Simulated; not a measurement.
# SrZrO3, PBEsol: a self-consistent calculation at fixed positions

Program: an electronic-structure code (development build), plane waves with its own PAW datasets. The cell is a known structure type with other elements put in, at an estimated volume. It was generated, and needn't be a real material.

## Input

Lengths are in Å, energies in eV and positions fractional. Keys for the starting density, mixing and convergence are left out.

```yaml
crystal:
  lattice:
    - [4.080576, 0.0, 0.0]
    - [0.0, 4.080576, 0.0]
    - [0.0, 0.0, 4.080576]
  atoms:
    - { symbol: Sr, position: [0.0, 0.0, 0.0] }
    - { symbol: Zr, position: [0.5, 0.5, 0.5] }
    - { symbol: O, position: [0.5, 0.5, 0.0] }
    - { symbol: O, position: [0.0, 0.5, 0.5] }
    - { symbol: O, position: [0.5, 0.0, 0.5] }
kpoints:
  mp_grid: { grid: [5, 5, 5], shift: [0.5, 0.5, 0.5] }
magnetization:
  spin_polarized: false
scf:
  occupations: { method: fermi_dirac }
  lower_state_search: "off"
hamiltonian:
  pseudopotentials: { kind: paw }
  xc: pbesol
basis:
  ecutwfc: 420
```

## Result

- Free energy: -9312.2599 eV per cell, -1862.4520 eV per atom (its zero depends on the PAW datasets)
- Energy extrapolated to zero smearing: -9312.2599 eV per cell
- Valence electrons: 40
- k-points at the start of the run: 10
- Spin: not polarised

Electrons near each atom are the smooth valence density's integral over a sphere (radii in Å: Sr 1.40, Zr 1.40, O 0.95). The spheres may overlap, only waves up to 11 Å⁻¹ are summed, and the values aren't ionic charges.

| Atom | Electrons |
|---|---|
| Sr 1 | 7.99 |
| Zr 2 | 10.82 |
| O 3 | 5.75 |
| O 4 | 5.75 |
| O 5 | 5.75 |

Long-wave Fourier components of the smooth valence density, as its integral over the cell times exp(-iG·r), in electrons:

| h k l | d, Å | Re | Im |
|---|---|---|---|
| 0 0 1 | 4.081 | -6.84 | 0.00 |
| 0 1 0 | 4.081 | -6.84 | 0.00 |
| 1 0 0 | 4.081 | -6.84 | 0.00 |
| 0 1 1 | 2.885 | 5.61 | 0.00 |
| 0 1 -1 | 2.885 | 5.61 | 0.00 |
| 1 0 1 | 2.885 | 5.61 | 0.00 |
| 1 0 -1 | 2.885 | 5.61 | 0.00 |
| 1 1 0 | 2.885 | 5.61 | 0.00 |
| 1 -1 0 | 2.885 | 5.61 | 0.00 |
| 1 1 1 | 2.356 | 10.1 | 0.00 |
| 1 1 -1 | 2.356 | 10.1 | 0.00 |
| 1 -1 1 | 2.356 | 10.1 | 0.00 |
| 1 -1 -1 | 2.356 | 10.1 | 0.00 |
| 0 0 2 | 2.040 | 15.1 | 0.00 |

This state isn't known to be the ground state.
